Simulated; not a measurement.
# S, PBE: a self-consistent calculation at fixed positions

Program: an electronic-structure code (development build), plane waves with its own PAW datasets. The system is an isolated atom, molecule or cluster in a periodic box.

## Input

Lengths are in Å, energies in eV and positions fractional. Keys for the starting density, mixing and convergence are left out.

```yaml
crystal:
  lattice:
    - [8.453895, 0.0, 0.0]
    - [0.0, 6.901409, 0.0]
    - [0.0, 0.0, 6.731713]
  atoms:
    - { symbol: S, position: [0.312291, 0.001931, 0.51036] }
kpoints:
  mp_grid: { grid: [1, 1, 1], shift: [0.0, 0.0, 0.0] }
magnetization:
  spin_polarized: false
scf:
  occupations: { method: fermi_dirac }
  lower_state_search: "off"
hamiltonian:
  pseudopotentials: { kind: paw }
  xc: pbe
basis:
  ecutwfc: 420
```

## Result

- Free energy: -898.3289 eV per cell, -898.3289 eV per atom (its zero depends on the PAW datasets)
- Energy extrapolated to zero smearing: -898.1379 eV per cell
- Valence electrons: 6
- k-points at the start of the run: 1
- Spin: not polarised

Electrons near each atom are the smooth valence density's integral over a sphere (radii in Å: S 1.32). The spheres may overlap, only waves up to 11 Å⁻¹ are summed, and the values aren't ionic charges.

| Atom | Electrons |
|---|---|
| S 1 | 4.70 |

Long-wave Fourier components of the smooth valence density, as its integral over the cell times exp(-iG·r), in electrons:

| h k l | d, Å | Re | Im |
|---|---|---|---|
| 1 0 0 | 8.454 | -2.04 | -4.94 |
| 0 1 0 | 6.901 | 5.05 | -0.06 |
| 0 0 1 | 6.732 | -4.99 | 0.33 |
| 1 1 0 | 5.346 | -1.77 | -4.14 |
| 1 -1 0 | 5.346 | -1.67 | -4.18 |
| 1 0 1 | 5.266 | 1.97 | 4.01 |
| 1 0 -1 | 5.266 | 1.43 | 4.23 |
| 0 1 1 | 4.819 | -4.22 | 0.33 |
| 0 1 -1 | 4.819 | -4.22 | -0.22 |
| 2 0 0 | 4.227 | -2.70 | 2.68 |
| 1 1 1 | 4.186 | 1.71 | 3.38 |
| 1 1 -1 | 4.186 | 1.26 | 3.57 |
| 1 -1 1 | 4.186 | 1.63 | 3.42 |
| 1 -1 -1 | 4.186 | 1.17 | 3.60 |

This state isn't known to be the ground state.
